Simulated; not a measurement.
# Ti4Si2O8, PBE +U: a self-consistent calculation at fixed positions

Program: an electronic-structure code (development build), plane waves with its own PAW datasets. The cell is a known structure type with other elements put in, at an estimated volume. It was generated, and needn't be a real material.

## Input

Lengths are in Å, energies in eV and positions fractional. Keys for the starting density, mixing and convergence are left out.

```yaml
crystal:
  lattice:
    - [-2.91200349, 0.0, 4.89913119]
    - [2.91200349, 0.0, 4.89913119]
    - [2.91200349, 5.70399226, 0.0]
  atoms:
    - { symbol: Ti, position: [0.4816, 0.4816, 0.25], spin: 1.0 }
    - { symbol: Ti, position: [0.7684, 0.7684, 0.25], spin: 1.0 }
    - { symbol: Ti, position: [0.5184, 0.5184, 0.75], spin: 1.0 }
    - { symbol: Ti, position: [0.2316, 0.2316, 0.75], spin: 1.0 }
    - { symbol: Si, position: [0.125, 0.125, 0.25] }
    - { symbol: Si, position: [0.875, 0.875, 0.75] }
    - { symbol: O, position: [0.3229, 0.1401, 0.0976] }
    - { symbol: O, position: [0.1401, 0.3229, 0.4024] }
    - { symbol: O, position: [0.2623, 0.7747, 0.4024] }
    - { symbol: O, position: [0.7747, 0.2623, 0.0976] }
    - { symbol: O, position: [0.6771, 0.8599, 0.9024] }
    - { symbol: O, position: [0.8599, 0.6771, 0.5976] }
    - { symbol: O, position: [0.7377, 0.2253, 0.5976] }
    - { symbol: O, position: [0.2253, 0.7377, 0.9024] }
kpoints:
  mp_grid: { grid: [4, 4, 3], shift: [0.0, 0.0, 0.5] }
magnetization:
  spin_polarized: true
scf:
  occupations: { method: fermi_dirac, width: 0.0472 }
hamiltonian:
  pseudopotentials: { kind: paw }
  xc: pbe
  hubbard:
    projectors: all-electron-ortho-atomic
    sites: [{ species: Ti, l: d, u_eff: 5.61 }]
basis:
  ecutwfc: 420
```

## Result

- Free energy: -15811.4374 eV per cell, -1129.3884 eV per atom (its zero depends on the PAW datasets)
- Energy extrapolated to zero smearing: -15811.4374 eV per cell
- Valence electrons: 104
- k-points at the start of the run: 26 (the crystal's symmetry wasn't imposed)
- Spin: collinear
- Total spin moment of the cell: about 0.0 μB

Electrons near each atom are the smooth valence density's integral over a sphere (radii in Å: Ti 1.40, Si 1.40, O 0.95). The spheres may overlap, only waves up to 11 Å⁻¹ are summed, and the values aren't ionic charges. The spin moments are the program's own, from other spheres that don't overlap.

| Atom | Electrons | Spin moment, μB |
|---|---|---|
| Ti 1 | 11.06 | -1.25 |
| Ti 2 | 11.06 | 1.25 |
| Ti 3 | 11.06 | 1.25 |
| Ti 4 | 11.06 | -1.25 |
| Si 5 | 6.56 | 0.00 |
| Si 6 | 6.56 | 0.00 |
| O 7 | 5.87 | -0.01 |
| O 8 | 5.87 | -0.01 |
| O 9 | 5.87 | 0.01 |
| O 10 | 5.87 | 0.01 |
| O 11 | 5.87 | 0.01 |
| O 12 | 5.87 | 0.01 |
| O 13 | 5.87 | -0.01 |
| O 14 | 5.87 | -0.01 |

Long-wave Fourier components of the smooth valence density, as its integral over the cell times exp(-iG·r), in electrons:

| h k l | d, Å | Re | Im |
|---|---|---|---|
| 0 1 0 | 4.584 | -10.5 | 0.00 |
| 0 1 1 | 4.584 | 10.5 | 0.00 |
| 1 0 0 | 4.584 | -10.5 | 0.00 |
| 1 0 -1 | 4.584 | -10.5 | 0.00 |
| 1 1 1 | 3.716 | -0.84 | 0.00 |
| 1 1 -1 | 3.716 | 0.84 | 0.00 |
| 0 1 2 | 3.028 | -3.42 | 0.00 |
| 0 1 -1 | 3.028 | 3.42 | 0.00 |
| 1 0 1 | 3.028 | -3.42 | 0.00 |
| 1 0 -2 | 3.028 | -3.42 | 0.00 |
| 0 0 2 | 2.852 | -18.3 | 0.00 |
| 1 2 0 | 2.764 | -22.7 | 0.00 |
| 1 2 1 | 2.764 | -22.7 | 0.00 |
| 2 1 0 | 2.764 | -22.7 | 0.00 |

This state isn't known to be the ground state.
